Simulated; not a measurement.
# P2ZrH2O6, a composed functional: a self-consistent calculation at fixed positions

Program: an electronic-structure code (development build), plane waves with its own PAW datasets. The cell is strained, with displaced atoms. It was generated, and needn't be a real material.

## Input

Lengths are in Å, energies in eV and positions fractional. Keys for the starting density, mixing and convergence are left out.

```yaml
crystal:
  lattice:
    - [5.346446, 0.05301, -0.008757]
    - [-2.627315, 4.815636, -0.034286]
    - [-0.009017, -0.045972, 5.715388]
  atoms:
    - { symbol: P, position: [0.346536, 0.669244, 0.302275] }
    - { symbol: P, position: [0.654194, 0.319448, 0.701765] }
    - { symbol: Zr, position: [0.991568, 0.018079, 0.002367] }
    - { symbol: H, position: [0.324197, 0.661076, 0.553831] }
    - { symbol: H, position: [0.661513, 0.341227, 0.450472] }
    - { symbol: O, position: [0.156463, 0.794187, 0.209388] }
    - { symbol: O, position: [0.17209, 0.362485, 0.208068] }
    - { symbol: O, position: [0.650218, 0.827202, 0.217597] }
    - { symbol: O, position: [0.828491, 0.187356, 0.77886] }
    - { symbol: O, position: [0.828532, 0.641617, 0.783008] }
    - { symbol: O, position: [0.359131, 0.19403, 0.791141] }
kpoints:
  mp_grid: { grid: [4, 4, 3], shift: [0.5, 0.5, 0.5] }
magnetization:
  spin_polarized: false
scf:
  occupations: { method: methfessel_paxton, width: 0.0717 }
  lower_state_search: "off"
hamiltonian:
  pseudopotentials: { kind: paw }
  xc:
    exchange: { pbe: { weight: 1.0, kappa: 0.52, mu: 0.1376 } }
    correlation: pbesol
basis:
  ecutwfc: 420
```

## Result

- Free energy: -9024.8996 eV per cell, -820.4454 eV per atom (its zero depends on the PAW datasets)
- Energy extrapolated to zero smearing: -9024.8996 eV per cell
- Valence electrons: 60
- k-points at the start of the run: 24
- Spin: not polarised

Electrons near each atom are the smooth valence density's integral over a sphere (radii in Å: P 1.39, Zr 1.40, H 0.66, O 0.95). The spheres may overlap, only waves up to 11 Å⁻¹ are summed, and the values aren't ionic charges.

| Atom | Electrons |
|---|---|
| P 1 | 8.32 |
| P 2 | 8.70 |
| Zr 3 | 10.24 |
| H 4 | 0.71 |
| H 5 | 0.72 |
| O 6 | 5.85 |
| O 7 | 5.87 |
| O 8 | 5.92 |
| O 9 | 5.97 |
| O 10 | 5.78 |
| O 11 | 5.94 |

Long-wave Fourier components of the smooth valence density, as its integral over the cell times exp(-iG·r), in electrons:

| h k l | d, Å | Re | Im |
|---|---|---|---|
| 0 0 1 | 5.715 | 13.0 | 0.03 |
| 0 1 0 | 4.841 | 5.79 | -0.98 |
| 1 0 0 | 4.719 | 8.35 | 0.86 |
| 1 -1 0 | 4.642 | 6.93 | 1.61 |
| 0 1 -1 | 3.723 | -5.52 | -0.89 |
| 0 1 1 | 3.665 | 22.2 | -0.95 |
| 1 0 -1 | 3.657 | 21.5 | 0.37 |
| 1 0 1 | 3.620 | -3.02 | -0.88 |
| 1 -1 1 | 3.612 | 21.8 | 1.16 |
| 1 -1 -1 | 3.594 | -4.51 | 0.71 |
| 0 0 2 | 2.857 | -18.9 | -0.72 |
| 1 1 0 | 2.787 | 0.72 | 1.62 |
| 1 -2 0 | 2.740 | 1.12 | 2.59 |
| 2 -1 0 | 2.673 | 0.25 | 0.87 |

This state isn't known to be the ground state.
